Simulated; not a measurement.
# OSH, HSE06: a self-consistent calculation at fixed positions

Program: an electronic-structure code (development build), plane waves with its own PAW datasets. The system is an isolated atom, molecule or cluster in a periodic box.

## Input

Lengths are in Å, energies in eV and positions fractional. Keys for the starting density, mixing and convergence are left out.

```yaml
crystal:
  lattice:
    - [8.792436, 0.0, 0.0]
    - [0.0, 9.359594, 0.0]
    - [0.0, 0.0, 8.966529]
  atoms:
    - { symbol: O, position: [0.470166773, 0.425900027, 0.515846647] }
    - { symbol: S, position: [0.575810436, 0.574099973, 0.586803946], spin: 1.0 }
    - { symbol: H, position: [0.424189564, 0.453551059, 0.413196054] }
kpoints:
  mp_grid: { grid: [1, 1, 1], shift: [0, 0, 0] }
magnetization:
  spin_polarized: true
scf:
  occupations: { method: gaussian, width: 0.0125 }
hamiltonian:
  pseudopotentials: { kind: paw }
  xc: hse06
basis:
  ecutwfc: 420
```

## Result

- Free energy: -1482.8692 eV per cell, -494.2897 eV per atom (its zero depends on the PAW datasets)
- Valence electrons: 13
- k-points at the start of the run: 1
- Spin: collinear
- Total spin moment of the cell: about 1.0 μB

Electrons near each atom are the smooth valence density's integral over a sphere (radii in Å: O 0.95, S 1.32, H 0.66). The spheres may overlap, only waves up to 11 Å⁻¹ are summed, and the values aren't ionic charges. The spin moments are the program's own, from other spheres that don't overlap.

| Atom | Electrons | Spin moment, μB |
|---|---|---|
| O 1 | 5.71 | 0.07 |
| S 2 | 5.14 | 0.29 |
| H 3 | 0.88 | 0.00 |

Long-wave Fourier components of the smooth valence density, as its integral over the cell times exp(-iG·r), in electrons:

| h k l | d, Å | Re | Im |
|---|---|---|---|
| 0 1 0 | 9.360 | -10.9 | -0.48 |
| 0 0 1 | 8.966 | -11.2 | 3.05 |
| 1 0 0 | 8.792 | -11.3 | 1.05 |
| 0 1 1 | 6.475 | 8.51 | -1.66 |
| 0 1 -1 | 6.475 | 10.3 | 3.37 |
| 1 1 0 | 6.408 | 7.96 | -0.04 |
| 1 -1 0 | 6.408 | 11.1 | -1.54 |
| 1 0 1 | 6.278 | 8.70 | -3.06 |
| 1 0 -1 | 6.278 | 11.0 | 1.94 |
| 1 1 1 | 5.214 | -5.28 | 0.95 |
| 1 1 -1 | 5.214 | -8.70 | -2.25 |
| 1 -1 1 | 5.214 | -9.34 | 3.93 |
| 1 -1 -1 | 5.214 | -9.90 | -1.09 |
| 0 2 0 | 4.680 | 6.15 | 1.34 |

This state isn't known to be the ground state.
